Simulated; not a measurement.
# LaO6Ba2Ru, LDA +U: a self-consistent calculation at fixed positions

Program: an electronic-structure code (development build), plane waves with its own PAW datasets. The cell is strained, with displaced atoms. It was generated, and needn't be a real material.

## Input

Lengths are in Å, energies in eV and positions fractional. Keys for the starting density, mixing and convergence are left out.

```yaml
crystal:
  lattice:
    - [2.984932, 2.982295, 4.174937]
    - [2.941459, -2.90224, 4.165143]
    - [6.033619, 0.046423, -0.0411]
  atoms:
    - { symbol: La, position: [0.498215, 0.508202, 0.002231] }
    - { symbol: O, position: [0.2214, 0.740821, 0.278632] }
    - { symbol: O, position: [0.787774, 0.262289, 0.685502] }
    - { symbol: O, position: [0.788361, 0.264762, 0.226931] }
    - { symbol: O, position: [0.197663, 0.749229, 0.764287] }
    - { symbol: Ba, position: [0.762648, 0.737689, 0.244604] }
    - { symbol: Ba, position: [0.254781, 0.257715, 0.744236] }
    - { symbol: Ru, position: [0.99644, 0.989211, 0.492447] }
    - { symbol: O, position: [0.253234, 0.183557, 0.279609] }
    - { symbol: O, position: [0.732581, 0.816454, 0.738837] }
kpoints:
  mp_grid: { grid: [4, 4, 4], shift: [0.5, 0.5, 0.0] }
magnetization:
  spin_polarized: true
scf:
  occupations: { method: fermi_dirac, width: 0.0295 }
hamiltonian:
  pseudopotentials: { kind: paw }
  xc: lda
  hubbard:
    projectors: all-electron-ortho-atomic
    sites:
      - { species: Ru, l: d, u_eff: 2.31 }
      - { species: O, l: p, u_eff: 0.0 }
    v: [{ species: [Ru, O], l: [d, p], v: 1.26, r_cut: 2.234 }]
basis:
  ecutwfc: 420
```

## Result

- Free energy: -26733.9059 eV per cell, -2673.3906 eV per atom (its zero depends on the PAW datasets)
- Energy extrapolated to zero smearing: -26733.9059 eV per cell
- Valence electrons: 83
- k-points at the start of the run: 32
- Spin: collinear
- Total spin moment of the cell: about 3.0 μB

Electrons near each atom are the smooth valence density's integral over a sphere (radii in Å: La 1.40, O 0.95, Ba 1.40, Ru 1.40). The spheres may overlap, only waves up to 11 Å⁻¹ are summed, and the values aren't ionic charges. The spin moments are the program's own, from other spheres that don't overlap.

| Atom | Electrons | Spin moment, μB |
|---|---|---|
| La 1 | 8.65 | 0.01 |
| O 2 | 5.72 | 0.11 |
| O 3 | 5.64 | 0.11 |
| O 4 | 5.67 | 0.07 |
| O 5 | 5.64 | 0.07 |
| Ba 6 | 7.38 | 0.01 |
| Ba 7 | 7.37 | 0.01 |
| Ru 8 | 16.00 | 1.37 |
| O 9 | 5.66 | 0.16 |
| O 10 | 5.72 | 0.18 |

Long-wave Fourier components of the smooth valence density, as the integral over the cell of the density times exp(-iG·r), in electrons:

| h k l | d, Å | Re | Im |
|---|---|---|---|
| 0 0 1 | 4.942 | -8.72 | -0.94 |
| 1 1 1 | 4.851 | -10.8 | -2.09 |
| 1 0 0 | 4.829 | 10.4 | 0.23 |
| 0 1 0 | 4.802 | 7.80 | 1.20 |
| 1 0 1 | 4.244 | -17.6 | -1.03 |
| 1 1 0 | 4.190 | 17.4 | 0.41 |
| 0 1 1 | 4.180 | -17.5 | 1.42 |
| 1 1 2 | 3.016 | 11.8 | -1.09 |
| 0 1 -1 | 2.996 | -12.1 | 0.95 |
| 1 0 -1 | 2.986 | -11.7 | 0.42 |
| 2 1 1 | 2.968 | -12.0 | -0.47 |
| 1 -1 0 | 2.942 | 10.1 | -0.87 |
| 1 2 1 | 2.933 | -12.1 | -0.91 |
| 1 0 2 | 2.582 | 9.89 | 1.37 |

This state isn't known to be the ground state.
